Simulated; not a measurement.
# CTa, HSE06: a self-consistent calculation at fixed positions

Program: an electronic-structure code (development build), plane waves with its own PAW datasets. The cell is a known structure type with other elements put in, at an estimated volume. It was generated, and needn't be a real material.

## Input

Lengths are in Å, energies in eV and positions fractional. Keys for the starting density, mixing and convergence are left out.

```yaml
crystal:
  lattice:
    - [2.902313, 0.0, 0.0]
    - [0.0, 2.902313, 0.0]
    - [0.0, 0.0, 2.902313]
  atoms:
    - { symbol: C, position: [0.5, 0.5, 0.5] }
    - { symbol: Ta, position: [0.0, 0.0, 0.0] }
kpoints:
  mp_grid: { grid: [4, 4, 4], shift: [0, 0, 0] }
magnetization:
  spin_polarized: false
scf:
  occupations: { method: methfessel_paxton, width: 0.0856 }
hamiltonian:
  pseudopotentials: { kind: paw }
  xc: hse06
basis:
  ecutwfc: 420
```

## Result

The hybrid ran on the mesh above. Its free energy and density were then corrected to a 6×6×6 mesh, by adding the change that a PBE run showed between the two meshes.

- Free energy: -10182.3890 eV per cell, -5091.1945 eV per atom (its zero depends on the PAW datasets)
- Valence electrons: 17
- k-points at the start of the run: 10
- Spin: not polarised

Electrons near each atom are the smooth valence density's integral over a sphere (radii in Å: C 1.06, Ta 1.40). The spheres may overlap, only waves up to 11 Å⁻¹ are summed, and the values aren't ionic charges.

| Atom | Electrons |
|---|---|
| C 1 | 3.63 |
| Ta 2 | 11.22 |

Long-wave Fourier components of the smooth valence density, as its integral over the cell times exp(-iG·r), in electrons:

| h k l | d, Å | Re | Im |
|---|---|---|---|
| 0 0 1 | 2.902 | 3.97 | 0.00 |
| 0 1 0 | 2.902 | 3.97 | 0.00 |
| 1 0 0 | 2.902 | 3.97 | 0.00 |
| 0 1 1 | 2.052 | 4.79 | 0.00 |
| 0 1 -1 | 2.052 | 4.79 | 0.00 |
| 1 0 1 | 2.052 | 4.79 | 0.00 |
| 1 0 -1 | 2.052 | 4.79 | 0.00 |
| 1 1 0 | 2.052 | 4.79 | 0.00 |
| 1 -1 0 | 2.052 | 4.79 | 0.00 |
| 1 1 1 | 1.676 | 1.59 | 0.00 |
| 1 1 -1 | 1.676 | 1.59 | 0.00 |
| 1 -1 1 | 1.676 | 1.59 | 0.00 |
| 1 -1 -1 | 1.676 | 1.59 | 0.00 |
| 0 0 2 | 1.451 | 1.79 | 0.00 |

This state isn't known to be the ground state.
